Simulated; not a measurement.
# H4Dy4Eu2, PBE +U: a self-consistent calculation at fixed positions

Program: an electronic-structure code (development build), plane waves with its own PAW datasets. The cell is a known structure type with other elements put in, at an estimated volume. It was generated, and needn't be a real material.

## Input

Lengths are in Å, energies in eV and positions fractional. Keys for the starting density, mixing and convergence are left out.

```yaml
crystal:
  lattice:
    - [2.01631632, 3.49235951, 6.61585205]
    - [-2.01631632, 3.49235951, 0.0]
    - [2.01631632, 3.49235951, -6.61585205]
  atoms:
    - { symbol: H, position: [0.47015, 0.3334, 0.86315] }
    - { symbol: H, position: [0.97015, 0.3334, 0.36315] }
    - { symbol: H, position: [0.02985, 0.6666, 0.63685] }
    - { symbol: H, position: [0.52985, 0.6666, 0.13685] }
    - { symbol: Dy, position: [0.2799, 0.3334, 0.0534], spin: 5.0 }
    - { symbol: Dy, position: [0.7799, 0.3334, 0.5534], spin: 5.0 }
    - { symbol: Dy, position: [0.2201, 0.6666, 0.4466], spin: 5.0 }
    - { symbol: Dy, position: [0.7201, 0.6666, 0.9466], spin: 5.0 }
    - { symbol: Eu, position: [0.0, 0.0, 0.0], spin: 7.0 }
    - { symbol: Eu, position: [0.5, 0.0, 0.5], spin: 7.0 }
kpoints:
  mp_grid: { grid: [3, 5, 3], shift: [0.0, 0.0, 0.0] }
magnetization:
  spin_polarized: true
scf:
  occupations: { method: fermi_dirac, width: 0.0312 }
hamiltonian:
  pseudopotentials: { kind: paw }
  xc: pbe
  hubbard:
    projectors: all-electron-ortho-atomic
    sites:
      - { species: Dy, l: f, u_eff: 6.56 }
      - { species: Eu, l: f, u_eff: 4.37 }
basis:
  ecutwfc: 420
```

## Result

- Free energy: -60007.2182 eV per cell, -6000.7218 eV per atom (its zero depends on the PAW datasets)
- Energy extrapolated to zero smearing: -60007.2056 eV per cell
- Valence electrons: 118
- k-points at the start of the run: 23
- Spin: collinear
- Total spin moment of the cell: about 37.0 μB

Electrons near each atom are the smooth valence density's integral over a sphere (radii in Å: H 0.66, Dy 1.40, Eu 1.40). The spheres may overlap, only waves up to 11 Å⁻¹ are summed, and the values aren't ionic charges. The spin moments are the program's own, from other spheres that don't overlap.

| Atom | Electrons | Spin moment, μB |
|---|---|---|
| H 1 | 0.58 | 0.00 |
| H 2 | 0.58 | 0.00 |
| H 3 | 0.58 | 0.00 |
| H 4 | 0.58 | 0.00 |
| Dy 5 | 17.92 | 5.14 |
| Dy 6 | 17.92 | 5.14 |
| Dy 7 | 17.92 | 5.14 |
| Dy 8 | 17.92 | 5.14 |
| Eu 9 | 15.49 | 6.98 |
| Eu 10 | 15.49 | 6.98 |

Long-wave Fourier components of the smooth valence density, as its integral over the cell times exp(-iG·r), in electrons:

| h k l | d, Å | Re | Im |
|---|---|---|---|
| 1 0 -1 | 6.616 | 37.3 | 0.00 |
| 0 1 0 | 3.492 | -7.25 | 0.00 |
| 1 0 1 | 3.492 | -7.23 | 0.00 |
| 1 1 1 | 3.492 | -7.22 | 0.00 |
| 2 0 -2 | 3.308 | -28.6 | 0.00 |
| 0 0 2 | 3.088 | 59.1 | 0.00 |
| 1 -1 -1 | 3.088 | 59.0 | 0.00 |
| 2 0 0 | 3.088 | -24.7 | 0.00 |
| 1 1 -1 | 3.088 | -24.7 | 0.00 |
| 0 1 2 | 3.088 | -24.7 | 0.00 |
| 2 1 0 | 3.088 | 59.1 | 0.00 |
| 1 0 -3 | 2.402 | 47.4 | 0.00 |
| 2 1 -2 | 2.402 | 22.7 | 0.00 |
| 2 -1 -2 | 2.402 | 47.3 | 0.00 |

This state isn't known to be the ground state. An open f shell has many self-consistent states, and a run often ends in a higher one.
